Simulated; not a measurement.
# Rb2Li2Cr2H7, r2SCAN: a self-consistent calculation at fixed positions

Program: an electronic-structure code (development build), plane waves with its own PAW datasets. The cell is a crystal's, with a point defect. It was generated, and needn't be a real material.

## Input

Lengths are in Å, energies in eV and positions fractional. Keys for the starting density, mixing and convergence are left out.

```yaml
crystal:
  lattice:
    - [5.64172, -0.169056, 0.071601]
    - [-2.967267, 4.743291, -0.035648]
    - [0.120158, 0.000296, 9.079647]
  atoms:
    - { symbol: Rb, position: [0.011239, 0.980208, 0.995138] }
    - { symbol: Rb, position: [0.010105, 0.015751, 0.503394] }
    - { symbol: Li, position: [0.320612, 0.617561, 0.175848] }
    - { symbol: Li, position: [0.68951, 0.299254, 0.681201] }
    - { symbol: Cr, position: [0.351601, 0.665141, 0.802894] }
    - { symbol: Cr, position: [0.694581, 0.353148, 0.298779] }
    - { symbol: H, position: [0.350034, 0.709201, 0.955278] }
    - { symbol: H, position: [0.66667, 0.344948, 0.461697] }
    - { symbol: H, position: [0.447826, 0.369964, 0.235018] }
    - { symbol: H, position: [0.643642, 0.023373, 0.241211] }
    - { symbol: H, position: [0.961846, 0.622584, 0.243777] }
    - { symbol: H, position: [0.370235, 0.389112, 0.724079] }
    - { symbol: H, position: [0.025859, 0.694513, 0.741923] }
kpoints:
  mp_grid: { grid: [4, 4, 2], shift: [0.5, 0.0, 0.5] }
magnetization:
  spin_polarized: false
scf:
  occupations: { method: fermi_dirac }
  lower_state_search: "off"
hamiltonian:
  pseudopotentials: { kind: paw }
  xc: r2scan
basis:
  ecutwfc: 500
```

## Result

- Free energy: -13836.7255 eV per cell, -1064.3635 eV per atom (its zero depends on the PAW datasets)
- Energy extrapolated to zero smearing: -13836.5707 eV per cell
- Valence electrons: 59
- k-points at the start of the run: 16
- Spin: not polarised

Electrons near each atom are the smooth valence density's integral over a sphere (radii in Å: Rb 1.40, Li 1.40, Cr 1.40, H 0.66). The spheres may overlap, only waves up to 11 Å⁻¹ are summed, and the values aren't ionic charges.

| Atom | Electrons |
|---|---|
| Rb 1 | 7.46 |
| Rb 2 | 7.46 |
| Li 3 | 2.49 |
| Li 4 | 2.47 |
| Cr 5 | 13.32 |
| Cr 6 | 13.77 |
| H 7 | 0.82 |
| H 8 | 0.78 |
| H 9 | 0.73 |
| H 10 | 0.66 |
| H 11 | 0.76 |
| H 12 | 0.67 |
| H 13 | 0.62 |

Long-wave Fourier components of the smooth valence density, as its integral over the cell times exp(-iG·r), in electrons:

| h k l | d, Å | Re | Im |
|---|---|---|---|
| 0 0 1 | 9.077 | 0.40 | -0.57 |
| 1 -1 0 | 4.955 | -1.68 | -0.78 |
| 1 0 0 | 4.692 | -1.50 | 0.71 |
| 0 1 0 | 4.652 | -5.09 | 0.47 |
| 0 0 2 | 4.539 | -12.1 | 10.5 |
| 1 -1 1 | 4.390 | -15.7 | 9.78 |
| 1 -1 -1 | 4.309 | 16.5 | 6.19 |
| 1 0 1 | 4.207 | 15.6 | -10.6 |
| 0 1 1 | 4.142 | -15.0 | 11.7 |
| 0 1 -1 | 4.138 | 15.2 | 8.57 |
| 1 0 -1 | 4.131 | -17.9 | -7.78 |
| 1 -1 2 | 3.384 | 17.1 | -5.07 |
| 1 -1 -2 | 3.310 | 17.6 | 4.15 |
| 1 0 2 | 3.299 | 16.4 | -6.50 |

This state isn't known to be the ground state.
